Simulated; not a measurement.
# Mg8Yb4, PBE: a self-consistent calculation at fixed positions

Program: an electronic-structure code (development build), plane waves with its own PAW datasets. The cell is strained, with displaced atoms. It was generated, and needn't be a real material.

## Input

Lengths are in Å, energies in eV and positions fractional. Keys for the starting density, mixing and convergence are left out.

```yaml
crystal:
  lattice:
    - [6.338829, 0.010191, 0.021828]
    - [-3.160589, 5.460493, 0.015625]
    - [0.035366, 0.049651, 10.311008]
  atoms:
    - { symbol: Mg, position: [0.817592, 0.631296, 0.248175] }
    - { symbol: Mg, position: [0.167502, 0.805668, 0.750604] }
    - { symbol: Mg, position: [0.339757, 0.149713, 0.237986] }
    - { symbol: Mg, position: [0.149199, 0.33649, 0.742365] }
    - { symbol: Mg, position: [0.837053, 0.176426, 0.241982] }
    - { symbol: Mg, position: [0.666253, 0.823603, 0.75156] }
    - { symbol: Yb, position: [0.348604, 0.680884, 0.064578] }
    - { symbol: Yb, position: [0.645525, 0.327875, 0.563336] }
    - { symbol: Yb, position: [0.350911, 0.669925, 0.451968] }
    - { symbol: Yb, position: [0.673197, 0.355832, 0.954299] }
    - { symbol: Mg, position: [0.023679, 0.003317, 0.001968] }
    - { symbol: Mg, position: [0.006038, 0.984181, 0.50235] }
kpoints:
  mp_grid: { grid: [4, 4, 2], shift: [0.0, 0.5, 0.5] }
magnetization:
  spin_polarized: false
scf:
  occupations: { method: fermi_dirac }
  lower_state_search: "off"
hamiltonian:
  pseudopotentials: { kind: paw }
  xc: pbe
basis:
  ecutwfc: 420
```

## Result

- Free energy: -70571.5676 eV per cell, -5880.9640 eV per atom (its zero depends on the PAW datasets)
- Energy extrapolated to zero smearing: -70571.3013 eV per cell
- Valence electrons: 176
- k-points at the start of the run: 16
- Spin: not polarised

Electrons near each atom are the smooth valence density's integral over a sphere (radii in Å: Mg 1.40, Yb 1.40). The spheres may overlap, only waves up to 11 Å⁻¹ are summed, and the values aren't ionic charges.

| Atom | Electrons |
|---|---|
| Mg 1 | 8.86 |
| Mg 2 | 8.86 |
| Mg 3 | 8.86 |
| Mg 4 | 8.85 |
| Mg 5 | 8.84 |
| Mg 6 | 8.85 |
| Yb 7 | 21.92 |
| Yb 8 | 21.92 |
| Yb 9 | 21.92 |
| Yb 10 | 21.92 |
| Mg 11 | 8.85 |
| Mg 12 | 8.83 |

Long-wave Fourier components of the smooth valence density, as its integral over the cell times exp(-iG·r), in electrons:

| h k l | d, Å | Re | Im |
|---|---|---|---|
| 0 0 1 | 10.310 | 1.02 | -0.44 |
| 1 0 0 | 5.491 | -20.9 | 0.55 |
| 1 -1 0 | 5.476 | -14.4 | -3.39 |
| 0 1 0 | 5.465 | -18.6 | 3.16 |
| 0 0 2 | 5.155 | 28.4 | -10.2 |
| 1 0 1 | 4.868 | -5.30 | 4.57 |
| 0 1 1 | 4.848 | 6.47 | -1.91 |
| 1 -1 1 | 4.838 | 6.30 | -1.22 |
| 1 -1 -1 | 4.834 | -9.16 | -4.09 |
| 1 0 -1 | 4.825 | 10.5 | -0.17 |
| 0 1 -1 | 4.810 | -8.27 | 1.36 |
| 1 0 2 | 3.779 | -25.3 | 3.18 |
| 0 1 2 | 3.768 | -20.6 | 1.38 |
| 1 -1 2 | 3.756 | -13.5 | -0.28 |

This state isn't known to be the ground state.
